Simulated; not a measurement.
# S6Rb4Sn2, PBEsol: a self-consistent calculation at fixed positions

Program: an electronic-structure code (development build), plane waves with its own PAW datasets. The cell is a known structure type with other elements put in, then strained and with its atoms displaced. It was generated, and needn't be a real material.

## Input

Lengths are in Å, energies in eV and positions fractional. Keys for the starting density, mixing and convergence are left out.

```yaml
crystal:
  lattice:
    - [-0.008478, 4.163875, 0.004762]
    - [12.527775, -2.107409, -0.006435]
    - [0.567997, -0.010296, -8.008715]
  atoms:
    - { symbol: S, position: [0.109301, 0.177114, 0.012564] }
    - { symbol: S, position: [0.919119, 0.828886, 0.029315] }
    - { symbol: Rb, position: [0.493376, 0.027928, 0.740477] }
    - { symbol: Rb, position: [0.495535, 0.98659, 0.241272] }
    - { symbol: Rb, position: [0.314289, 0.658083, 0.796574] }
    - { symbol: Rb, position: [0.6701, 0.333639, 0.196761] }
    - { symbol: Sn, position: [0.142808, 0.299808, 0.730281] }
    - { symbol: Sn, position: [0.831388, 0.702259, 0.292358] }
    - { symbol: S, position: [0.062781, 0.175445, 0.485453] }
    - { symbol: S, position: [0.885324, 0.805655, 0.522168] }
    - { symbol: S, position: [0.700752, 0.418391, 0.711728] }
    - { symbol: S, position: [0.274533, 0.581584, 0.275623] }
kpoints:
  mp_grid: { grid: [5, 2, 3], shift: [0.5, 0.0, 0.5] }
magnetization:
  spin_polarized: false
scf:
  occupations: { method: fermi_dirac }
  lower_state_search: "off"
hamiltonian:
  pseudopotentials: { kind: paw }
  xc: pbesol
total_charge: -1
basis:
  ecutwfc: 420
```

## Result

- Free energy: -30082.2096 eV per cell, -2506.8508 eV per atom (its zero depends on the PAW datasets)
- Energy extrapolated to zero smearing: -30082.1633 eV per cell
- Valence electrons: 101
- k-points at the start of the run: 16
- Spin: not polarised

Electrons near each atom are the smooth valence density's integral over a sphere (radii in Å: S 1.32, Rb 1.40, Sn 1.40). The spheres may overlap, only waves up to 11 Å⁻¹ are summed, and the values aren't ionic charges.

| Atom | Electrons |
|---|---|
| S 1 | 5.19 |
| S 2 | 5.21 |
| Rb 3 | 7.46 |
| Rb 4 | 7.46 |
| Rb 5 | 7.45 |
| Rb 6 | 7.46 |
| Sn 7 | 12.17 |
| Sn 8 | 12.28 |
| S 9 | 5.19 |
| S 10 | 5.30 |
| S 11 | 5.24 |
| S 12 | 5.22 |

Long-wave Fourier components of the smooth valence density, as its integral over the cell times exp(-iG·r), in electrons:

| h k l | d, Å | Re | Im |
|---|---|---|---|
| 0 1 0 | 12.492 | -0.29 | -0.80 |
| 0 0 1 | 8.008 | -2.31 | -0.85 |
| 0 1 1 | 6.971 | 18.7 | -3.26 |
| 0 1 -1 | 6.534 | -15.4 | -0.68 |
| 0 2 0 | 6.246 | -20.0 | -1.98 |
| 0 2 1 | 5.104 | -4.51 | 2.39 |
| 0 2 -1 | 4.764 | 7.52 | 1.24 |
| 0 3 0 | 4.164 | 22.1 | -1.81 |
| 1 -1 0 | 4.110 | 6.38 | 0.07 |
| 1 0 0 | 4.105 | 6.20 | 0.63 |
| 0 0 2 | 4.004 | -29.7 | -2.07 |
| 0 1 2 | 3.894 | 0.06 | -1.34 |
| 0 3 1 | 3.807 | -0.41 | 4.02 |
| 0 1 -2 | 3.737 | 22.4 | 3.41 |

This state isn't known to be the ground state.
